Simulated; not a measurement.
# Mg2Ni2Ba, a composed functional +U: a self-consistent calculation at fixed positions

Program: an electronic-structure code (development build), plane waves with its own PAW datasets. The cell is a known structure type with other elements put in, at an estimated volume. It was generated, and needn't be a real material.

## Input

Lengths are in Å, energies in eV and positions fractional. Keys for the starting density, mixing and convergence are left out.

```yaml
crystal:
  lattice:
    - [2.14167, 3.709481, 0.0]
    - [-2.14167, 3.709481, 0.0]
    - [0.0, 0.0, 7.273598]
  atoms:
    - { symbol: Mg, position: [0.3333, 0.3334, 0.6247] }
    - { symbol: Mg, position: [0.6667, 0.6666, 0.3753] }
    - { symbol: Ni, position: [0.3333, 0.3334, 0.268] }
    - { symbol: Ni, position: [0.6667, 0.6666, 0.732] }
    - { symbol: Ba, position: [0.0, 0.0, 0.0] }
kpoints:
  mp_grid: { grid: [5, 5, 3], shift: [0.0, 0.0, 0.5] }
magnetization:
  spin_polarized: false
scf:
  occupations: { method: fermi_dirac }
  lower_state_search: "off"
hamiltonian:
  pseudopotentials: { kind: paw }
  xc: { exchange: b88, correlation: lyp }
  hubbard:
    projectors: all-electron-ortho-atomic
    sites: [{ species: Ni, l: d, u_eff: 1.99 }]
basis:
  ecutwfc: 420
```

## Result

- Free energy: -21517.3624 eV per cell, -4303.4725 eV per atom (its zero depends on the PAW datasets)
- Energy extrapolated to zero smearing: -21517.3113 eV per cell
- Valence electrons: 66
- k-points at the start of the run: 24
- Spin: not polarised

Electrons near each atom are the smooth valence density's integral over a sphere (radii in Å: Mg 1.40, Ni 1.38, Ba 1.40). The spheres may overlap, only waves up to 11 Å⁻¹ are summed, and the values aren't ionic charges.

| Atom | Electrons |
|---|---|
| Mg 1 | 9.09 |
| Mg 2 | 9.09 |
| Ni 3 | 17.58 |
| Ni 4 | 17.58 |
| Ba 5 | 7.43 |

Eigenvalues of the Hubbard occupation matrices (for one spin):

- Ni 3 3d: 0.93 0.93 0.93 0.94 0.94
- Ni 4 3d: 0.93 0.93 0.93 0.94 0.94

Long-wave Fourier components of the smooth valence density, as its integral over the cell times exp(-iG·r), in electrons:

| h k l | d, Å | Re | Im |
|---|---|---|---|
| 0 0 1 | 7.274 | -8.91 | 0.00 |
| 0 1 0 | 3.709 | -18.0 | 0.00 |
| 1 0 0 | 3.709 | -18.0 | 0.00 |
| 1 1 0 | 3.709 | -18.0 | 0.00 |
| 0 0 2 | 3.637 | -24.4 | 0.00 |
| 0 1 1 | 3.304 | -4.70 | 0.00 |
| 0 1 -1 | 3.304 | 26.5 | 0.00 |
| 1 0 1 | 3.304 | -4.71 | 0.00 |
| 1 0 -1 | 3.304 | 26.5 | 0.00 |
| 1 1 1 | 3.304 | 26.5 | 0.00 |
| 1 1 -1 | 3.304 | -4.71 | 0.00 |
| 0 1 2 | 2.597 | 8.36 | 0.00 |
| 0 1 -2 | 2.597 | 21.4 | 0.00 |
| 1 0 2 | 2.597 | 8.34 | 0.00 |

This state isn't known to be the ground state.
